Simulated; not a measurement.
# BaTm2SiO5, a composed functional +U: a self-consistent calculation at fixed positions

Program: an electronic-structure code (development build), plane waves with its own PAW datasets. The cell is a known structure type with other elements put in, at an estimated volume. It was generated, and needn't be a real material.

## Input

Lengths are in Å, energies in eV and positions fractional. Keys for the starting density, mixing and convergence are left out.

```yaml
crystal:
  lattice:
    - [0.0, 5.823233, 0.0]
    - [3.817439, 0.0, 0.0]
    - [1.908719, 2.911616, -5.72046]
  atoms:
    - { symbol: Ba, position: [0.0, 0.0, 0.0] }
    - { symbol: Tm, position: [0.7031, 0.2031, 0.5938] }
    - { symbol: Tm, position: [0.2969, 0.7969, 0.4062] }
    - { symbol: Si, position: [0.5, 0.5, 0.0] }
    - { symbol: O, position: [0.108, 0.352, 0.296] }
    - { symbol: O, position: [0.596, 0.352, 0.296] }
    - { symbol: O, position: [0.892, 0.648, 0.704] }
    - { symbol: O, position: [0.404, 0.648, 0.704] }
    - { symbol: O, position: [0.5, 0.0, 0.0] }
kpoints:
  mp_grid: { grid: [4, 5, 3], shift: [0.0, 0.5, 0.0] }
magnetization:
  spin_polarized: false
scf:
  occupations: { method: methfessel_paxton, width: 0.2479 }
hamiltonian:
  pseudopotentials: { kind: paw }
  xc: { exchange: r2scan, correlation: pbe }
  hubbard:
    projectors: all-electron-ortho-atomic
    sites:
      - { species: Tm, l: f, u_eff: 2.28 }
      - { species: O, l: p, u_eff: 4.48 }
basis:
  ecutwfc: 500
```

## Result

- Free energy: -35287.2824 eV per cell, -3920.8092 eV per atom (its zero depends on the PAW datasets)
- Energy extrapolated to zero smearing: -35287.2585 eV per cell
- Valence electrons: 90
- k-points at the start of the run: 31
- Spin: not polarised

Electrons near each atom are the smooth valence density's integral over a sphere (radii in Å: Ba 1.40, Tm 1.40, Si 1.40, O 0.95). The spheres may overlap, only waves up to 11 Å⁻¹ are summed, and the values aren't ionic charges.

| Atom | Electrons |
|---|---|
| Ba 1 | 7.36 |
| Tm 2 | 20.95 |
| Tm 3 | 20.95 |
| Si 4 | 3.58 |
| O 5 | 5.75 |
| O 6 | 5.75 |
| O 7 | 5.75 |
| O 8 | 5.75 |
| O 9 | 5.88 |

Eigenvalues of the Hubbard occupation matrices (for one spin):

- Tm 2 4f: 0.30 0.99 1.00 1.00 1.00 1.00 1.00
- Tm 3 4f: 0.30 0.99 1.00 1.00 1.00 1.00 1.00
- O 5 2p: 0.80 0.88 0.89
- O 6 2p: 0.80 0.88 0.89
- O 7 2p: 0.80 0.88 0.89
- O 8 2p: 0.80 0.88 0.89
- O 9 2p: 0.75 0.90 0.92

Long-wave Fourier components of the smooth valence density, as its integral over the cell times exp(-iG·r), in electrons:

| h k l | d, Å | Re | Im |
|---|---|---|---|
| 0 0 1 | 5.721 | -24.7 | 0.00 |
| 1 0 0 | 5.190 | -13.3 | 0.00 |
| 1 0 1 | 5.190 | -13.3 | 0.00 |
| 0 1 0 | 3.621 | 5.99 | 0.00 |
| 0 1 1 | 3.621 | 5.99 | 0.00 |
| 1 1 1 | 3.193 | -32.0 | 0.00 |
| 1 -1 0 | 3.193 | -32.0 | 0.00 |
| 1 0 2 | 3.190 | 24.0 | 0.00 |
| 1 0 -1 | 3.190 | 24.0 | 0.00 |
| 2 0 1 | 2.912 | 21.4 | 0.00 |
| 0 0 2 | 2.860 | 4.95 | 0.00 |
| 1 1 0 | 2.788 | 24.3 | 0.00 |
| 1 1 2 | 2.788 | 24.3 | 0.00 |
| 1 -1 1 | 2.788 | 24.3 | 0.00 |

This state isn't known to be the ground state.
